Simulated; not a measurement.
# H2BaGa2, r2SCAN: a self-consistent calculation at fixed positions

Program: an electronic-structure code (development build), plane waves with its own PAW datasets. The cell is strained, with displaced atoms. It was generated, and needn't be a real material.

## Input

Lengths are in Å, energies in eV and positions fractional. Keys for the starting density, mixing and convergence are left out.

```yaml
crystal:
  lattice:
    - [2.07255, 3.962865, 0.184563]
    - [-2.161971, 4.014493, 0.10413]
    - [0.087013, 0.180313, 4.753087]
  atoms:
    - { symbol: H, position: [0.339979, 0.333219, 0.094251] }
    - { symbol: H, position: [0.672936, 0.67112, 0.873399] }
    - { symbol: Ba, position: [0.009529, 0.007679, 0.993763] }
    - { symbol: Ga, position: [0.354174, 0.318455, 0.475216] }
    - { symbol: Ga, position: [0.720496, 0.620301, 0.543151] }
kpoints:
  mp_grid: { grid: [5, 5, 4], shift: [0.0, 0.5, 0.5] }
magnetization:
  spin_polarized: false
scf:
  occupations: { method: fermi_dirac }
  lower_state_search: "off"
hamiltonian:
  pseudopotentials: { kind: paw }
  xc: r2scan
basis:
  ecutwfc: 500
```

## Result

- Free energy: -13579.0384 eV per cell, -2715.8077 eV per atom (its zero depends on the PAW datasets)
- Energy extrapolated to zero smearing: -13579.0359 eV per cell
- Valence electrons: 38
- k-points at the start of the run: 50
- Spin: not polarised

Electrons near each atom are the smooth valence density's integral over a sphere (radii in Å: H 0.66, Ba 1.40, Ga 1.40). The spheres may overlap, only waves up to 11 Å⁻¹ are summed, and the values aren't ionic charges.

| Atom | Electrons |
|---|---|
| H 1 | 0.68 |
| H 2 | 0.73 |
| Ba 3 | 7.44 |
| Ga 4 | 12.18 |
| Ga 5 | 12.35 |

Long-wave Fourier components of the smooth valence density, as its integral over the cell times exp(-iG·r), in electrons:

| h k l | d, Å | Re | Im |
|---|---|---|---|
| 0 0 1 | 4.741 | -14.1 | 1.62 |
| 1 1 0 | 3.979 | -6.21 | -0.08 |
| 0 1 0 | 3.776 | -7.60 | -2.50 |
| 1 0 0 | 3.697 | -4.12 | 1.68 |
| 1 1 1 | 3.167 | 16.7 | -1.49 |
| 1 0 1 | 3.017 | 5.66 | -1.24 |
| 0 1 1 | 2.955 | 9.09 | 0.79 |
| 0 1 -1 | 2.952 | 16.5 | 3.01 |
| 1 1 -1 | 2.942 | 7.48 | -0.17 |
| 1 0 -1 | 2.823 | 13.4 | -2.19 |
| 0 0 2 | 2.370 | 16.5 | -1.46 |
| 1 2 0 | 2.274 | 17.7 | 1.94 |
| 2 1 0 | 2.222 | 16.8 | -4.40 |
| 1 -1 0 | 2.116 | 15.1 | -5.87 |

This state isn't known to be the ground state.
